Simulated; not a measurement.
# Co2Nb2O8, PBE +U: a self-consistent calculation at fixed positions

Program: an electronic-structure code (development build), plane waves with its own PAW datasets. The cell matches entry 2002264 of the Crystallography Open Database, at 1.002 times its volume per atom.

## Input

Lengths are in Å, energies in eV and positions fractional. Keys for the starting density, mixing and convergence are left out.

```yaml
crystal:
  lattice:
    - [6.06866108, 1.87578617, 0.0]
    - [6.06866108, -1.87578617, 0.0]
    - [1.97038103, 0.0, -6.21143898]
  atoms:
    - { symbol: Co, position: [0.1947, 0.1947, 0.1998] }
    - { symbol: Co, position: [0.8053, 0.8053, 0.8002] }
    - { symbol: Nb, position: [0.1026, 0.1026, 0.7678] }
    - { symbol: Nb, position: [0.8974, 0.8974, 0.2322] }
    - { symbol: O, position: [0.263, 0.263, 0.857] }
    - { symbol: O, position: [0.737, 0.737, 0.143] }
    - { symbol: O, position: [0.36, 0.36, 0.202] }
    - { symbol: O, position: [0.64, 0.64, 0.798] }
    - { symbol: O, position: [0.059, 0.059, 0.133] }
    - { symbol: O, position: [0.941, 0.941, 0.867] }
    - { symbol: O, position: [0.137, 0.137, 0.488] }
    - { symbol: O, position: [0.863, 0.863, 0.512] }
kpoints:
  mp_grid: { grid: [5, 5, 3], shift: [0.5, 0.5, 0.0] }
magnetization:
  spin_polarized: true
scf:
  occupations: { method: fermi_dirac }
hamiltonian:
  pseudopotentials: { kind: paw }
  xc: pbe
  hubbard:
    projectors: all-electron-ortho-atomic
    sites: [{ species: Nb, l: d, u_eff: 3.23 }]
total_charge: -1
basis:
  ecutwfc: 420
```

## Result

- Free energy: -23882.0332 eV per cell, -1990.1694 eV per atom (its zero depends on the PAW datasets)
- Energy extrapolated to zero smearing: -23881.9829 eV per cell
- Valence electrons: 109
- k-points at the start of the run: 24
- Spin: collinear
- Total spin moment of the cell: about 1.0 μB

Electrons near each atom are the smooth valence density's integral over a sphere (radii in Å: Co 1.39, Nb 1.40, O 0.95). The spheres may overlap, only waves up to 11 Å⁻¹ are summed, and the values aren't ionic charges. The spin moments are the program's own, from other spheres that don't overlap.

| Atom | Electrons | Spin moment, μB |
|---|---|---|
| Co 1 | 17.83 | 0.43 |
| Co 2 | 17.83 | 0.43 |
| Nb 3 | 12.55 | 0.01 |
| Nb 4 | 12.55 | 0.01 |
| O 5 | 5.70 | -0.01 |
| O 6 | 5.70 | -0.01 |
| O 7 | 5.86 | 0.00 |
| O 8 | 5.86 | 0.00 |
| O 9 | 5.84 | 0.00 |
| O 10 | 5.84 | 0.00 |
| O 11 | 5.89 | 0.01 |
| O 12 | 5.89 | 0.01 |

Long-wave Fourier components of the smooth valence density, as its integral over the cell times exp(-iG·r), in electrons:

| h k l | d, Å | Re | Im |
|---|---|---|---|
| 0 0 1 | 6.211 | 18.8 | 0.00 |
| 1 1 0 | 5.785 | -24.4 | 0.00 |
| 1 1 1 | 5.065 | -3.74 | 0.00 |
| 1 1 -1 | 3.711 | -7.30 | 0.00 |
| 0 1 0 | 3.569 | 30.2 | 0.00 |
| 1 0 0 | 3.569 | 30.2 | 0.00 |
| 0 1 1 | 3.227 | -15.7 | 0.00 |
| 1 0 1 | 3.227 | -15.7 | 0.00 |
| 1 1 2 | 3.164 | 5.60 | 0.00 |
| 0 0 2 | 3.106 | -35.3 | 0.00 |
| 2 2 1 | 2.991 | 35.1 | 0.00 |
| 0 1 -1 | 2.977 | 18.2 | 0.00 |
| 1 0 -1 | 2.977 | 18.2 | 0.00 |
| 2 2 0 | 2.892 | -14.1 | 0.00 |

This state isn't known to be the ground state.
